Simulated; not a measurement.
# SSc, r2SCAN: a self-consistent calculation at fixed positions

Program: an electronic-structure code (development build), plane waves with its own PAW datasets. The cell is a known structure type with other elements put in, at an estimated volume. It was generated, and needn't be a real material.

## Input

Lengths are in Å, energies in eV and positions fractional. Keys for the starting density, mixing and convergence are left out.

```yaml
crystal:
  lattice:
    - [0.0, 2.6974, 2.6974]
    - [2.6974, 0.0, 2.6974]
    - [2.6974, 2.6974, 0.0]
  atoms:
    - { symbol: S, position: [0.5, 0.5, 0.5] }
    - { symbol: Sc, position: [0.0, 0.0, 0.0] }
kpoints:
  mp_grid: { grid: [6, 6, 6], shift: [0.0, 0.0, 0.0] }
magnetization:
  spin_polarized: false
scf:
  occupations: { method: gaussian, width: 0.0216 }
  lower_state_search: "off"
hamiltonian:
  pseudopotentials: { kind: paw }
  xc: r2scan
basis:
  ecutwfc: 500
```

## Result

- Free energy: -3050.5373 eV per cell, -1525.2686 eV per atom (its zero depends on the PAW datasets)
- Energy extrapolated to zero smearing: -3050.5371 eV per cell
- Valence electrons: 17
- k-points at the start of the run: 16
- Spin: not polarised

Electrons near each atom are the smooth valence density's integral over a sphere (radii in Å: S 1.32, Sc 1.40). The spheres may overlap, only waves up to 11 Å⁻¹ are summed, and the values aren't ionic charges.

| Atom | Electrons |
|---|---|
| S 1 | 5.48 |
| Sc 2 | 9.46 |

Long-wave Fourier components of the smooth valence density, as its integral over the cell times exp(-iG·r), in electrons:

| h k l | d, Å | Re | Im |
|---|---|---|---|
| 0 1 0 | 3.115 | 3.65 | 0.00 |
| 1 0 0 | 3.115 | 3.65 | 0.00 |
| 1 1 1 | 3.115 | 3.65 | 0.00 |
| 0 0 1 | 3.115 | 3.65 | 0.00 |
| 0 1 1 | 2.697 | 7.87 | 0.00 |
| 1 0 1 | 2.697 | 7.87 | 0.00 |
| 1 1 0 | 2.697 | 7.87 | 0.00 |
| 1 -1 0 | 1.907 | 4.42 | 0.00 |
| 0 1 -1 | 1.907 | 4.42 | 0.00 |
| 1 0 -1 | 1.907 | 4.42 | 0.00 |
| 1 1 2 | 1.907 | 4.42 | 0.00 |
| 1 2 1 | 1.907 | 4.42 | 0.00 |
| 2 1 1 | 1.907 | 4.42 | 0.00 |
| 0 2 1 | 1.627 | 2.80 | 0.00 |

This state isn't known to be the ground state.
